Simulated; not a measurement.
# Ag2Sb2Ba2, r2SCAN: a self-consistent calculation at fixed positions

Program: an electronic-structure code (development build), plane waves with its own PAW datasets. The cell matches entry 1509224 of the Crystallography Open Database, at 0.983 times its volume per atom.

## Input

Lengths are in Å, energies in eV and positions fractional. Keys for the starting density, mixing and convergence are left out.

```yaml
crystal:
  lattice:
    - [2.404324, 4.164406, 0.0]
    - [-2.404324, 4.164406, 0.0]
    - [0.0, 0.0, 9.123209]
  atoms:
    - { symbol: Ag, position: [0.0, 0.0, 0.0] }
    - { symbol: Ag, position: [0.0, 0.0, 0.5] }
    - { symbol: Sb, position: [0.3333, 0.3334, 0.75] }
    - { symbol: Sb, position: [0.6666, 0.6667, 0.25] }
    - { symbol: Ba, position: [0.3333, 0.3334, 0.25] }
    - { symbol: Ba, position: [0.6666, 0.6667, 0.75] }
kpoints:
  mp_grid: { grid: [4, 4, 2], shift: [0.0, 0.0, 0.5] }
magnetization:
  spin_polarized: false
scf:
  occupations: { method: gaussian, width: 0.0564 }
  lower_state_search: "off"
hamiltonian:
  pseudopotentials: { kind: paw }
  xc: r2scan
basis:
  ecutwfc: 500
```

## Result

- Free energy: -40131.6788 eV per cell, -6688.6131 eV per atom (its zero depends on the PAW datasets)
- Energy extrapolated to zero smearing: -40131.6714 eV per cell
- Valence electrons: 88
- k-points at the start of the run: 7
- Spin: not polarised

Electrons near each atom are the smooth valence density's integral over a sphere (radii in Å: Ag 1.40, Sb 1.40, Ba 1.40). The spheres may overlap, only waves up to 11 Å⁻¹ are summed, and the values aren't ionic charges.

| Atom | Electrons |
|---|---|
| Ag 1 | 17.90 |
| Ag 2 | 17.90 |
| Sb 3 | 13.36 |
| Sb 4 | 13.36 |
| Ba 5 | 7.65 |
| Ba 6 | 7.65 |

Long-wave Fourier components of the smooth valence density, as its integral over the cell times exp(-iG·r), in electrons:

| h k l | d, Å | Re | Im |
|---|---|---|---|
| 0 0 2 | 4.562 | -4.10 | 0.00 |
| 0 1 0 | 4.164 | 13.9 | 0.01 |
| 1 0 0 | 4.164 | 13.9 | -0.01 |
| 1 1 0 | 4.164 | 13.9 | 0.00 |
| 0 1 1 | 3.788 | 9.92 | 0.00 |
| 0 1 -1 | 3.788 | -9.92 | 0.00 |
| 1 0 1 | 3.788 | 9.92 | 0.00 |
| 1 0 -1 | 3.788 | -9.92 | 0.00 |
| 1 1 1 | 3.788 | -9.92 | 0.00 |
| 1 1 -1 | 3.788 | 9.92 | 0.00 |
| 0 1 2 | 3.075 | 38.4 | 0.00 |
| 0 1 -2 | 3.075 | 38.4 | 0.00 |
| 1 0 2 | 3.075 | 38.4 | 0.00 |
| 1 0 -2 | 3.075 | 38.4 | 0.00 |

This state isn't known to be the ground state.
